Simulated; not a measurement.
# Ti2O4, r2SCAN: a self-consistent calculation at fixed positions

Program: an electronic-structure code (development build), plane waves with its own PAW datasets. The cell is strained, with displaced atoms. It was generated, and needn't be a real material.

## Input

Lengths are in Å, energies in eV and positions fractional. Keys for the starting density, mixing and convergence are left out.

```yaml
crystal:
  lattice:
    - [-2.01308956, 1.86768451, 4.7983591]
    - [1.80284804, -1.89118978, 4.72413586]
    - [2.01910074, 1.89720096, -4.80770189]
  atoms:
    - { symbol: Ti, position: [0.99825318, 0.99487305, 0.99468787] }
    - { symbol: Ti, position: [0.74709862, 0.23915536, 0.49680475] }
    - { symbol: O, position: [0.17985771, 0.17625149, 0.00334436] }
    - { symbol: O, position: [0.93426275, 0.43209111, 0.50841177] }
    - { symbol: O, position: [0.57479581, 0.06827353, 0.50154751] }
    - { symbol: O, position: [0.81640642, 0.81999623, 0.99677021] }
kpoints:
  mp_grid: { grid: [5, 5, 7], shift: [0.0, 0.0, 0.5] }
magnetization:
  spin_polarized: false
scf:
  occupations: { method: fermi_dirac }
  lower_state_search: "off"
hamiltonian:
  pseudopotentials: { kind: paw }
  xc: r2scan
basis:
  ecutwfc: 500
```

## Result

- Free energy: -7288.3934 eV per cell, -1214.7322 eV per atom (its zero depends on the PAW datasets)
- Energy extrapolated to zero smearing: -7288.3934 eV per cell
- Valence electrons: 48
- k-points at the start of the run: 88
- Spin: not polarised

Electrons near each atom are the smooth valence density's integral over a sphere (radii in Å: Ti 1.40, O 0.95). The spheres may overlap, only waves up to 11 Å⁻¹ are summed, and the values aren't ionic charges.

| Atom | Electrons |
|---|---|
| Ti 1 | 12.94 |
| Ti 2 | 12.88 |
| O 3 | 5.96 |
| O 4 | 5.88 |
| O 5 | 5.98 |
| O 6 | 5.90 |

Long-wave Fourier components of the smooth valence density, as its integral over the cell times exp(-iG·r), in electrons:

| h k l | d, Å | Re | Im |
|---|---|---|---|
| 1 1 -1 | 4.758 | 0.11 | -0.65 |
| 1 0 -1 | 3.599 | 12.4 | -12.7 |
| 0 1 -1 | 3.507 | 11.9 | 12.3 |
| 1 0 0 | 3.495 | 12.0 | 12.3 |
| 0 1 0 | 3.492 | 12.7 | -11.7 |
| 0 0 1 | 2.685 | 0.00 | 0.37 |
| 1 -1 0 | 2.677 | 0.01 | 0.40 |
| 2 1 -2 | 2.494 | -2.03 | -2.06 |
| 1 2 -2 | 2.432 | -1.22 | 1.42 |
| 2 1 -1 | 2.420 | -0.88 | 1.47 |
| 1 2 -1 | 2.389 | -2.40 | -1.62 |
| 2 2 -2 | 2.379 | 8.14 | 0.79 |
| 1 1 -2 | 2.374 | 2.52 | -0.13 |
| 2 0 -1 | 2.361 | 2.22 | 0.03 |

This state isn't known to be the ground state.
